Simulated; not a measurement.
# Th2Mg4, PBE: a self-consistent calculation at fixed positions

Program: an electronic-structure code (development build), plane waves with its own PAW datasets. The cell matches entry 2310956 of the Crystallography Open Database, at 0.999 times its volume per atom.

## Input

Lengths are in Å, energies in eV and positions fractional. Keys for the starting density, mixing and convergence are left out.

```yaml
crystal:
  lattice:
    - [0.0, 4.2836, 4.2836]
    - [4.2836, 0.0, 4.2836]
    - [4.2836, 4.2836, 0.0]
  atoms:
    - { symbol: Th, position: [0.0, 0.0, 0.0] }
    - { symbol: Th, position: [0.25, 0.25, 0.25] }
    - { symbol: Mg, position: [0.625, 0.625, 0.625] }
    - { symbol: Mg, position: [0.125, 0.625, 0.625] }
    - { symbol: Mg, position: [0.625, 0.625, 0.125] }
    - { symbol: Mg, position: [0.625, 0.125, 0.625] }
kpoints:
  mp_grid: { grid: [4, 4, 4], shift: [0.0, 0.0, 0.0] }
magnetization:
  spin_polarized: false
scf:
  occupations: { method: fermi_dirac }
  lower_state_search: "off"
hamiltonian:
  pseudopotentials: { kind: paw }
  xc: pbe
basis:
  ecutwfc: 420
```

## Result

- Free energy: -34162.6074 eV per cell, -5693.7679 eV per atom (its zero depends on the PAW datasets)
- Energy extrapolated to zero smearing: -34162.5228 eV per cell
- Valence electrons: 64
- k-points at the start of the run: 8
- Spin: not polarised

Electrons near each atom are the smooth valence density's integral over a sphere (radii in Å: Th 1.40, Mg 1.40). The spheres may overlap, only waves up to 11 Å⁻¹ are summed, and the values aren't ionic charges.

| Atom | Electrons |
|---|---|
| Th 1 | 8.51 |
| Th 2 | 8.51 |
| Mg 3 | 8.99 |
| Mg 4 | 8.99 |
| Mg 5 | 8.99 |
| Mg 6 | 8.99 |

Long-wave Fourier components of the smooth valence density, as its integral over the cell times exp(-iG·r), in electrons:

| h k l | d, Å | Re | Im |
|---|---|---|---|
| 0 0 1 | 4.946 | -4.50 | 4.50 |
| 0 1 0 | 4.946 | -4.50 | 4.50 |
| 1 0 0 | 4.946 | -4.50 | 4.50 |
| 1 1 1 | 4.946 | -4.50 | -4.50 |
| 0 1 -1 | 3.029 | 7.50 | 0.00 |
| 1 0 -1 | 3.029 | 7.50 | 0.00 |
| 1 1 2 | 3.029 | 7.50 | 0.00 |
| 1 2 1 | 3.029 | 7.50 | 0.00 |
| 1 -1 0 | 3.029 | 7.50 | 0.00 |
| 2 1 1 | 3.029 | 7.50 | 0.00 |
| 0 1 2 | 2.583 | 12.0 | 12.0 |
| 0 2 1 | 2.583 | 12.0 | 12.0 |
| 1 0 2 | 2.583 | 12.0 | 12.0 |
| 1 1 -1 | 2.583 | 12.0 | -12.0 |

This state isn't known to be the ground state.
